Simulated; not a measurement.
# Ir4Sb4S4, r2SCAN with spin-orbit coupling: a self-consistent calculation at fixed positions

Program: an electronic-structure code (development build), plane waves with its own PAW datasets. The cell matches entry 9001248 of the Crystallography Open Database, at 0.983 times its volume per atom. It carries a charge of -1 e.

## Input

Lengths are in Å, energies in eV and positions fractional. Keys for the starting density, mixing and convergence are left out.

```yaml
crystal:
  lattice:
    - [5.990225, 0.0, 0.0]
    - [0.0, 5.990225, 0.0]
    - [0.0, 0.0, 5.990225]
  atoms:
    - { symbol: Ir, position: [0.9933, 0.2612, 0.0022] }
    - { symbol: Ir, position: [0.0067, 0.7388, 0.5022] }
    - { symbol: Ir, position: [0.5067, 0.2612, 0.5022] }
    - { symbol: Ir, position: [0.4933, 0.7388, 0.0022] }
    - { symbol: Sb, position: [0.3776, 0.6276, 0.3776] }
    - { symbol: Sb, position: [0.6224, 0.3724, 0.8776] }
    - { symbol: Sb, position: [0.1224, 0.6276, 0.8776] }
    - { symbol: Sb, position: [0.8776, 0.3724, 0.3776] }
    - { symbol: S, position: [0.6224, 0.8724, 0.6224] }
    - { symbol: S, position: [0.3776, 0.1276, 0.1224] }
    - { symbol: S, position: [0.8776, 0.8724, 0.1224] }
    - { symbol: S, position: [0.1224, 0.1276, 0.6224] }
kpoints:
  mp_grid: { grid: [3, 3, 3], shift: [0.0, 0.0, 0.0] }
magnetization:
  noncollinear: true
  spin_orbit: true
scf:
  occupations: { method: gaussian, width: 0.1371 }
hamiltonian:
  pseudopotentials: { kind: paw_fr }
  xc: r2scan
total_charge: -1
basis:
  ecutwfc: 500
```

## Result

- Free energy: -77259.5844 eV per cell, -6438.2987 eV per atom (its zero depends on the PAW datasets)
- Energy extrapolated to zero smearing: -77259.5568 eV per cell
- Valence electrons: 153
- k-points at the start of the run: 8
- Spin: spinor wavefunctions, with every site's spin moment under 0.01 μB

Electrons near each atom are the smooth valence density's integral over a sphere (radii in Å: Ir 1.40, Sb 1.40, S 1.32). The spheres may overlap, only waves up to 11 Å⁻¹ are summed, and the values aren't ionic charges.

| Atom | Electrons |
|---|---|
| Ir 1 | 16.46 |
| Ir 2 | 16.46 |
| Ir 3 | 16.46 |
| Ir 4 | 16.46 |
| Sb 5 | 13.64 |
| Sb 6 | 13.64 |
| Sb 7 | 13.64 |
| Sb 8 | 13.64 |
| S 9 | 5.48 |
| S 10 | 5.48 |
| S 11 | 5.48 |
| S 12 | 5.48 |

Long-wave Fourier components of the smooth valence density, as the integral over the cell of the density times exp(-iG·r), in electrons:

| h k l | d, Å | Re | Im |
|---|---|---|---|
| 0 1 0 | 5.990 | -26.3 | 0.00 |
| 1 1 0 | 4.236 | 16.7 | 0.00 |
| 1 -1 0 | 4.236 | -16.7 | 0.00 |
| 1 1 1 | 3.458 | -10.2 | -25.8 |
| 1 1 -1 | 3.458 | 10.2 | -25.8 |
| 1 -1 1 | 3.458 | 10.2 | 25.8 |
| 1 -1 -1 | 3.458 | -10.2 | 25.8 |
| 0 0 2 | 2.995 | 41.5 | 23.8 |
| 0 2 0 | 2.995 | -41.0 | 0.00 |
| 2 0 0 | 2.995 | 41.4 | 0.00 |
| 0 1 2 | 2.679 | -3.43 | -28.0 |
| 0 1 -2 | 2.679 | -3.43 | 28.0 |
| 1 2 0 | 2.679 | -28.4 | 0.00 |
| 1 -2 0 | 2.679 | 28.4 | 0.00 |

This state isn't known to be the ground state.
